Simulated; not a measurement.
# Mo2Si3Ce2, r2SCAN: a self-consistent calculation at fixed positions

Program: an electronic-structure code (development build), plane waves with its own PAW datasets. The cell is a known structure type with other elements put in, at an estimated volume. It was generated, and needn't be a real material.

## Input

Lengths are in Å, energies in eV and positions fractional. Keys for the starting density, mixing and convergence are left out.

```yaml
crystal:
  lattice:
    - [0.0, 3.67052434, 0.0]
    - [6.41132645, -1.83526267, 0.0]
    - [2.26955103, 0.0, -5.8270906]
  atoms:
    - { symbol: Mo, position: [0.1516, 0.3032, 0.6722] }
    - { symbol: Mo, position: [0.8484, 0.6968, 0.3278] }
    - { symbol: Si, position: [0.0, 0.0, 0.0] }
    - { symbol: Ce, position: [0.3896, 0.7792, 0.8278] }
    - { symbol: Ce, position: [0.6104, 0.2208, 0.1722] }
    - { symbol: Si, position: [0.7511, 0.5022, 0.7382] }
    - { symbol: Si, position: [0.2489, 0.4978, 0.2618] }
kpoints:
  mp_grid: { grid: [5, 3, 3], shift: [0.0, 0.0, 0.5] }
magnetization:
  spin_polarized: false
scf:
  occupations: { method: fermi_dirac }
  lower_state_search: standard
hamiltonian:
  pseudopotentials: { kind: paw }
  xc: r2scan
basis:
  ecutwfc: 500
```

## Result

- Free energy: -25031.6563 eV per cell, -3575.9509 eV per atom (its zero depends on the PAW datasets)
- Energy extrapolated to zero smearing: -25031.5297 eV per cell
- Valence electrons: 64
- k-points at the start of the run: 23
- Spin: not polarised

Electrons near each atom are the smooth valence density's integral over a sphere (radii in Å: Mo 1.40, Si 1.40, Ce 1.40). The spheres may overlap, only waves up to 11 Å⁻¹ are summed, and the values aren't ionic charges.

| Atom | Electrons |
|---|---|
| Mo 1 | 12.94 |
| Mo 2 | 12.94 |
| Si 3 | 4.18 |
| Ce 4 | 9.50 |
| Ce 5 | 9.50 |
| Si 6 | 4.12 |
| Si 7 | 4.12 |

Long-wave Fourier components of the smooth valence density, as its integral over the cell times exp(-iG·r), in electrons:

| h k l | d, Å | Re | Im |
|---|---|---|---|
| 0 1 0 | 5.974 | -7.54 | 0.00 |
| 0 0 1 | 5.827 | 0.06 | 0.00 |
| 0 1 1 | 5.226 | 12.2 | 0.00 |
| 0 1 -1 | 3.573 | 0.81 | 0.00 |
| 1 0 0 | 3.509 | 3.38 | 0.00 |
| 1 -1 0 | 3.509 | 3.38 | 0.00 |
| 0 2 1 | 3.165 | -9.15 | 0.00 |
| 1 0 1 | 3.158 | 7.92 | 0.00 |
| 1 -1 -1 | 3.158 | 7.92 | 0.00 |
| 0 1 2 | 3.099 | -14.5 | 0.00 |
| 0 2 0 | 2.987 | -17.1 | 0.00 |
| 0 0 2 | 2.913 | -14.1 | 0.00 |
| 1 0 -1 | 2.874 | -19.4 | 0.00 |
| 1 -1 1 | 2.874 | -19.4 | 0.00 |

This state isn't known to be the ground state.
